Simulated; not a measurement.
# NbSi5Ir, PBE: a self-consistent calculation at fixed positions

Program: an electronic-structure code (development build), plane waves with its own PAW datasets. The cell is a known structure type with other elements put in, then strained and with its atoms displaced. It was generated, and needn't be a real material.

## Input

Lengths are in Å, energies in eV and positions fractional. Keys for the starting density, mixing and convergence are left out.

```yaml
crystal:
  lattice:
    - [4.09954, -0.016149, -0.004264]
    - [-0.016149, 4.173637, 0.078703]
    - [-0.006662, 0.122968, 6.252345]
  atoms:
    - { symbol: Nb, position: [0.014535, 0.988473, 0.00089] }
    - { symbol: Si, position: [0.996548, 0.475794, 0.307354] }
    - { symbol: Si, position: [0.49017, 3.6e-05, 0.320255] }
    - { symbol: Si, position: [0.989406, 0.498208, 0.688143] }
    - { symbol: Si, position: [0.489159, 0.995024, 0.679492] }
    - { symbol: Si, position: [0.512353, 0.53198, 0.002986] }
    - { symbol: Ir, position: [0.011455, 0.005433, 0.518495] }
kpoints:
  mp_grid: { grid: [5, 4, 3], shift: [0.5, 0.0, 0.0] }
magnetization:
  spin_polarized: false
scf:
  occupations: { method: fermi_dirac }
  lower_state_search: "off"
hamiltonian:
  pseudopotentials: { kind: paw }
  xc: pbe
basis:
  ecutwfc: 420
```

## Result

- Free energy: -19664.4879 eV per cell, -2809.2126 eV per atom (its zero depends on the PAW datasets)
- Energy extrapolated to zero smearing: -19664.4098 eV per cell
- Valence electrons: 50
- k-points at the start of the run: 31
- Spin: not polarised

Electrons near each atom are the smooth valence density's integral over a sphere (radii in Å: Nb 1.40, Si 1.40, Ir 1.40). The spheres may overlap, only waves up to 11 Å⁻¹ are summed, and the values aren't ionic charges.

| Atom | Electrons |
|---|---|
| Nb 1 | 11.33 |
| Si 2 | 3.66 |
| Si 3 | 3.79 |
| Si 4 | 3.79 |
| Si 5 | 4.05 |
| Si 6 | 3.24 |
| Ir 7 | 16.90 |

Long-wave Fourier components of the smooth valence density, as its integral over the cell times exp(-iG·r), in electrons:

| h k l | d, Å | Re | Im |
|---|---|---|---|
| 0 0 1 | 6.249 | -5.50 | 1.58 |
| 0 1 0 | 4.171 | 19.7 | 0.38 |
| 1 0 0 | 4.099 | 19.4 | -1.68 |
| 0 1 1 | 3.533 | -5.38 | 2.71 |
| 1 0 -1 | 3.431 | -4.66 | -1.03 |
| 1 0 1 | 3.425 | -4.57 | 1.51 |
| 0 1 -1 | 3.409 | -4.82 | 0.04 |
| 0 0 2 | 3.124 | 15.2 | -2.61 |
| 1 -1 0 | 2.935 | 13.2 | -1.40 |
| 1 1 0 | 2.913 | 13.2 | -1.90 |
| 1 -1 -1 | 2.686 | -1.29 | -1.53 |
| 1 1 1 | 2.666 | -1.02 | 1.76 |
| 1 -1 1 | 2.628 | -1.11 | 0.45 |
| 1 1 -1 | 2.614 | -1.25 | -0.20 |

This state isn't known to be the ground state.
